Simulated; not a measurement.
# As4Co2Ru2, r2SCAN: a self-consistent calculation at fixed positions

Program: an electronic-structure code (development build), plane waves with its own PAW datasets. The cell is a known structure type with other elements put in, at an estimated volume. It was generated, and needn't be a real material.

## Input

Lengths are in Å, energies in eV and positions fractional. Keys for the starting density, mixing and convergence are left out.

```yaml
crystal:
  lattice:
    - [3.750103, 0.0, 0.0]
    - [0.0, 3.750103, 0.0]
    - [0.0, 0.0, 8.660784]
  atoms:
    - { symbol: As, position: [0.75, 0.25, 0.0] }
    - { symbol: As, position: [0.25, 0.75, 0.0] }
    - { symbol: As, position: [0.25, 0.25, 0.6495] }
    - { symbol: As, position: [0.75, 0.75, 0.3505] }
    - { symbol: Co, position: [0.75, 0.25, 0.5] }
    - { symbol: Co, position: [0.25, 0.75, 0.5] }
    - { symbol: Ru, position: [0.25, 0.25, 0.2471] }
    - { symbol: Ru, position: [0.75, 0.75, 0.7529] }
kpoints:
  mp_grid: { grid: [5, 5, 2], shift: [0.0, 0.0, 0.0] }
magnetization:
  spin_polarized: false
scf:
  occupations: { method: fermi_dirac, width: 0.0334 }
  lower_state_search: "off"
hamiltonian:
  pseudopotentials: { kind: paw }
  xc: r2scan
basis:
  ecutwfc: 500
```

## Result

- Free energy: -41500.5722 eV per cell, -5187.5715 eV per atom (its zero depends on the PAW datasets)
- Energy extrapolated to zero smearing: -41500.5577 eV per cell
- Valence electrons: 126
- k-points at the start of the run: 12
- Spin: not polarised

Electrons near each atom are the smooth valence density's integral over a sphere (radii in Å: As 1.40, Co 1.39, Ru 1.40). The spheres may overlap, only waves up to 11 Å⁻¹ are summed, and the values aren't ionic charges.

| Atom | Electrons |
|---|---|
| As 1 | 14.07 |
| As 2 | 14.07 |
| As 3 | 14.52 |
| As 4 | 14.52 |
| Co 5 | 17.37 |
| Co 6 | 17.37 |
| Ru 7 | 14.92 |
| Ru 8 | 14.92 |

Long-wave Fourier components of the smooth valence density, as its integral over the cell times exp(-iG·r), in electrons:

| h k l | d, Å | Re | Im |
|---|---|---|---|
| 0 0 1 | 8.661 | -20.5 | 0.00 |
| 0 0 2 | 4.330 | 21.2 | 0.00 |
| 0 1 1 | 3.441 | -4.07 | 0.00 |
| 0 1 -1 | 3.441 | 4.07 | 0.00 |
| 1 0 1 | 3.441 | -4.07 | 0.00 |
| 1 0 -1 | 3.441 | 4.07 | 0.00 |
| 0 0 3 | 2.887 | 12.1 | 0.00 |
| 0 1 2 | 2.835 | -19.1 | 0.00 |
| 0 1 -2 | 2.835 | 19.1 | 0.00 |
| 1 0 2 | 2.835 | -19.1 | 0.00 |
| 1 0 -2 | 2.835 | 19.1 | 0.00 |
| 1 1 0 | 2.652 | 6.58 | 0.00 |
| 1 -1 0 | 2.652 | -6.58 | 0.00 |
| 1 1 1 | 2.535 | 5.00 | 0.00 |

This state isn't known to be the ground state.
